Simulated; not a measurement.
# Zn2I4, PBE: a self-consistent calculation at fixed positions

Program: an electronic-structure code (development build), plane waves with its own PAW datasets. The cell is a known structure type with other elements put in, then strained and with its atoms displaced. It was generated, and needn't be a real material. It carries a charge of +1 e.

## Input

Lengths are in Å, energies in eV and positions fractional. Keys for the starting density, mixing and convergence are left out.

```yaml
crystal:
  lattice:
    - [4.531476, -0.00247, 0.013612]
    - [-0.00247, 4.559656, -0.000741]
    - [0.030877, -0.001681, 10.344175]
  atoms:
    - { symbol: Zn, position: [0.002666, 0.509963, 0.128195] }
    - { symbol: Zn, position: [0.51411, 0.02522, 0.883112] }
    - { symbol: I, position: [0.998407, 0.996416, 0.996893], spin: 1.0 }
    - { symbol: I, position: [0.489697, 0.475589, 0.989374] }
    - { symbol: I, position: [0.98352, 0.539418, 0.658971] }
    - { symbol: I, position: [0.495825, 0.001628, 0.330858] }
kpoints:
  mp_grid: { grid: [4, 4, 2], shift: [0.5, 0.0, 0.5] }
magnetization:
  spin_polarized: true
scf:
  occupations: { method: fermi_dirac, width: 0.0663 }
hamiltonian:
  pseudopotentials: { kind: paw }
  xc: pbe
basis:
  ecutwfc: 420
total_charge: 1.0
```

## Result

- Free energy: -36690.9739 eV per cell, -6115.1623 eV per atom (its zero depends on the PAW datasets)
- Energy extrapolated to zero smearing: -36690.9284 eV per cell
- Valence electrons: 91
- k-points at the start of the run: 16
- Spin: collinear
- Total spin moment of the cell: about -0.8 μB

Electrons near each atom are the smooth valence density's integral over a sphere (radii in Å: Zn 1.40, I 1.40). The spheres may overlap, only waves up to 11 Å⁻¹ are summed, and the values aren't ionic charges. The spin moments are the program's own, from other spheres that don't overlap.

| Atom | Electrons | Spin moment, μB |
|---|---|---|
| Zn 1 | 11.01 | 0.01 |
| Zn 2 | 11.36 | 0.01 |
| I 3 | 15.27 | 0.00 |
| I 4 | 15.29 | 0.00 |
| I 5 | 14.84 | -0.43 |
| I 6 | 14.86 | -0.29 |

Long-wave Fourier components of the smooth valence density, as the integral over the cell of the density times exp(-iG·r), in electrons:

| h k l | d, Å | Re | Im |
|---|---|---|---|
| 0 0 1 | 10.344 | 31.9 | 0.26 |
| 0 0 2 | 5.172 | 15.2 | 1.50 |
| 0 1 0 | 4.560 | 0.46 | 0.44 |
| 1 0 0 | 4.531 | -0.01 | 1.02 |
| 0 1 -1 | 4.173 | 2.20 | 4.81 |
| 0 1 1 | 4.172 | -0.11 | -12.8 |
| 1 0 1 | 4.160 | -3.09 | 7.05 |
| 1 0 -1 | 4.141 | 0.97 | -8.43 |
| 0 0 3 | 3.448 | 32.7 | 6.34 |
| 0 1 -2 | 3.421 | -4.68 | -38.5 |
| 0 1 2 | 3.420 | 4.82 | 33.1 |
| 1 0 2 | 3.418 | 0.56 | -39.1 |
| 1 0 -2 | 3.398 | -0.34 | 37.3 |
| 1 -1 0 | 3.216 | -16.5 | -6.14 |

This state isn't known to be the ground state.
